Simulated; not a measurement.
# Li4Ir4B4, PBE: a self-consistent calculation at fixed positions

Program: an electronic-structure code (development build), plane waves with its own PAW datasets. The cell is strained, with displaced atoms. It was generated, and needn't be a real material.

## Input

Lengths are in Å, energies in eV and positions fractional. Keys for the starting density, mixing and convergence are left out.

```yaml
crystal:
  lattice:
    - [-0.024491, 4.452366, 3.074214]
    - [0.033049, -4.485369, 3.123611]
    - [5.275492, -0.016392, -3.09159]
  atoms:
    - { symbol: Li, position: [0.489336, 0.506082, 0.981131] }
    - { symbol: Li, position: [0.993688, 0.500182, 0.467387] }
    - { symbol: Li, position: [0.978543, 0.497483, 0.991874] }
    - { symbol: Li, position: [0.032546, 0.031155, 0.526817] }
    - { symbol: Ir, position: [0.503893, 0.255949, 0.507888] }
    - { symbol: Ir, position: [0.214383, 0.93763, 0.981185] }
    - { symbol: Ir, position: [0.47721, 0.751239, 0.505557] }
    - { symbol: Ir, position: [0.736139, 0.996814, 0.009173] }
    - { symbol: B, position: [0.228673, 0.316157, 0.259727] }
    - { symbol: B, position: [0.550384, 0.962307, 0.266568] }
    - { symbol: B, position: [0.842452, 0.729219, 0.754183] }
    - { symbol: B, position: [0.466744, 0.071414, 0.77282] }
kpoints:
  mp_grid: { grid: [4, 4, 4], shift: [0.5, 0.5, 0.5] }
magnetization:
  spin_polarized: false
scf:
  occupations: { method: fermi_dirac }
  lower_state_search: "off"
hamiltonian:
  pseudopotentials: { kind: paw }
  xc: pbe
basis:
  ecutwfc: 420
```

## Result

- Free energy: -49187.2787 eV per cell, -4098.9399 eV per atom (its zero depends on the PAW datasets)
- Energy extrapolated to zero smearing: -49187.2528 eV per cell
- Valence electrons: 92
- k-points at the start of the run: 32
- Spin: not polarised

Electrons near each atom are the smooth valence density's integral over a sphere (radii in Å: Li 1.40, Ir 1.40, B 1.15). The spheres may overlap, only waves up to 11 Å⁻¹ are summed, and the values aren't ionic charges.

| Atom | Electrons |
|---|---|
| Li 1 | 2.93 |
| Li 2 | 3.10 |
| Li 3 | 3.17 |
| Li 4 | 2.98 |
| Ir 5 | 16.49 |
| Ir 6 | 16.68 |
| Ir 7 | 16.45 |
| Ir 8 | 16.44 |
| B 9 | 3.19 |
| B 10 | 3.39 |
| B 11 | 3.66 |
| B 12 | 3.36 |

Long-wave Fourier components of the smooth valence density, as its integral over the cell times exp(-iG·r), in electrons:

| h k l | d, Å | Re | Im |
|---|---|---|---|
| 0 0 1 | 5.279 | -0.03 | 2.38 |
| 0 1 0 | 4.623 | 23.6 | 4.78 |
| 0 1 -1 | 4.589 | 24.6 | 4.27 |
| 1 0 -1 | 4.577 | 24.1 | 2.64 |
| 1 0 0 | 4.559 | -22.8 | -1.63 |
| 1 -1 0 | 4.468 | -5.04 | -0.59 |
| 1 -1 -1 | 3.432 | -7.41 | -0.57 |
| 1 -1 1 | 3.390 | 4.91 | 0.66 |
| 1 1 -1 | 3.099 | 1.89 | 0.64 |
| 0 1 1 | 2.913 | 13.2 | 5.41 |
| 1 0 -2 | 2.897 | -15.9 | -2.38 |
| 0 1 -2 | 2.888 | 13.5 | 3.99 |
| 1 0 1 | 2.884 | 16.7 | 1.75 |
| 1 1 0 | 2.675 | 1.59 | 1.87 |

This state isn't known to be the ground state.
